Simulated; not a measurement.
# HoAs, PBE: a self-consistent calculation at fixed positions

Program: an electronic-structure code (development build), plane waves with its own PAW datasets. The cell is a known structure type with other elements put in, at an estimated volume. It was generated, and needn't be a real material.

## Input

Lengths are in Å, energies in eV and positions fractional. Keys for the starting density, mixing and convergence are left out.

```yaml
crystal:
  lattice:
    - [0.0, 2.910735, 2.910735]
    - [2.910735, 0.0, 2.910735]
    - [2.910735, 2.910735, 0.0]
  atoms:
    - { symbol: Ho, position: [0.0, 0.0, 0.0] }
    - { symbol: As, position: [0.5, 0.5, 0.5] }
kpoints:
  mp_grid: { grid: [5, 5, 5], shift: [0.0, 0.0, 0.0] }
magnetization:
  spin_polarized: false
scf:
  occupations: { method: fermi_dirac }
  lower_state_search: "off"
hamiltonian:
  pseudopotentials: { kind: paw }
  xc: pbe
basis:
  ecutwfc: 420
```

## Result

- Free energy: -16175.7332 eV per cell, -8087.8666 eV per atom (its zero depends on the PAW datasets)
- Energy extrapolated to zero smearing: -16175.4002 eV per cell
- Valence electrons: 36
- k-points at the start of the run: 10
- Spin: not polarised

Electrons near each atom are the smooth valence density's integral over a sphere (radii in Å: Ho 1.40, As 1.40). The spheres may overlap, only waves up to 11 Å⁻¹ are summed, and the values aren't ionic charges.

| Atom | Electrons |
|---|---|
| Ho 1 | 18.89 |
| As 2 | 14.15 |

Long-wave Fourier components of the smooth valence density, as its integral over the cell times exp(-iG·r), in electrons:

| h k l | d, Å | Re | Im |
|---|---|---|---|
| 0 0 1 | 3.361 | 3.70 | 0.00 |
| 0 1 0 | 3.361 | 3.70 | 0.00 |
| 1 0 0 | 3.361 | 3.70 | 0.00 |
| 1 1 1 | 3.361 | 3.70 | 0.00 |
| 0 1 1 | 2.911 | 23.2 | 0.00 |
| 1 0 1 | 2.911 | 23.2 | 0.00 |
| 1 1 0 | 2.911 | 23.2 | 0.00 |
| 0 1 -1 | 2.058 | 17.0 | 0.00 |
| 1 0 -1 | 2.058 | 17.0 | 0.00 |
| 1 1 2 | 2.058 | 17.0 | 0.00 |
| 1 2 1 | 2.058 | 17.0 | 0.00 |
| 1 -1 0 | 2.058 | 17.0 | 0.00 |
| 2 1 1 | 2.058 | 17.0 | 0.00 |
| 0 1 2 | 1.755 | 1.76 | 0.00 |

This state isn't known to be the ground state.
